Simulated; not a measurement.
# Se2Ti2, a composed functional: a self-consistent calculation at fixed positions

Program: an electronic-structure code (development build), plane waves with its own PAW datasets. The cell is strained, with displaced atoms. It was generated, and needn't be a real material.

## Input

Lengths are in Å, energies in eV and positions fractional. Keys for the starting density, mixing and convergence are left out.

```yaml
crystal:
  lattice:
    - [1.720751, 3.107622, -0.003094]
    - [-1.8355, 3.173872, 0.024428]
    - [-0.046153, 0.020655, 6.250487]
  atoms:
    - { symbol: Se, position: [0.002548, 0.007877, 0.013313] }
    - { symbol: Se, position: [0.985461, 0.984642, 0.500373] }
    - { symbol: Ti, position: [0.341559, 0.32743, 0.247957], spin: 1.0 }
    - { symbol: Ti, position: [0.658374, 0.655634, 0.741201], spin: -1.0 }
kpoints:
  mp_grid: { grid: [6, 6, 3], shift: [0, 0, 0] }
magnetization:
  spin_polarized: true
scf:
  occupations: { method: cold, width: 0.0465 }
hamiltonian:
  pseudopotentials: { kind: paw }
  xc:
    exchange: pbe
    correlation: pbe
    exx: { coeff: 0.2, omega: 0.322 }
basis:
  ecutwfc: 420
```

## Result

- Free energy: -15942.0219 eV per cell, -3985.5055 eV per atom (its zero depends on the PAW datasets)
- Energy extrapolated to zero smearing: -15942.0222 eV per cell
- Valence electrons: 56
- k-points at the start of the run: 56
- Spin: collinear
- Total spin moment of the cell: about -2.0 μB

Electrons near each atom are the smooth valence density's integral over a sphere (radii in Å: Se 1.40, Ti 1.40). The spheres may overlap, only waves up to 11 Å⁻¹ are summed, and the values aren't ionic charges. The spin moments are the program's own, from other spheres that don't overlap.

| Atom | Electrons | Spin moment, μB |
|---|---|---|
| Se 1 | 15.41 | 0.01 |
| Se 2 | 15.44 | 0.01 |
| Ti 3 | 11.01 | -0.24 |
| Ti 4 | 10.96 | -1.31 |

Long-wave Fourier components of the smooth valence density, as its integral over the cell times exp(-iG·r), in electrons:

| h k l | d, Å | Re | Im |
|---|---|---|---|
| 0 0 1 | 6.250 | -0.49 | -1.20 |
| 0 1 0 | 3.143 | 14.6 | 0.17 |
| 1 1 0 | 3.139 | 15.6 | 0.94 |
| 0 0 2 | 3.125 | 7.17 | -2.99 |
| 1 0 0 | 3.045 | 13.9 | 0.94 |
| 0 1 1 | 2.826 | -11.7 | -3.45 |
| 1 1 1 | 2.812 | 12.5 | -2.40 |
| 1 1 -1 | 2.798 | -12.0 | -2.01 |
| 0 1 -1 | 2.790 | 11.9 | -0.46 |
| 1 0 -1 | 2.748 | 11.5 | -0.70 |
| 1 0 1 | 2.727 | -11.1 | -2.33 |
| 0 1 2 | 2.234 | 23.1 | -0.43 |
| 1 1 2 | 2.222 | 21.2 | 0.24 |
| 1 1 -2 | 2.208 | 22.1 | 2.46 |

This state isn't known to be the ground state.
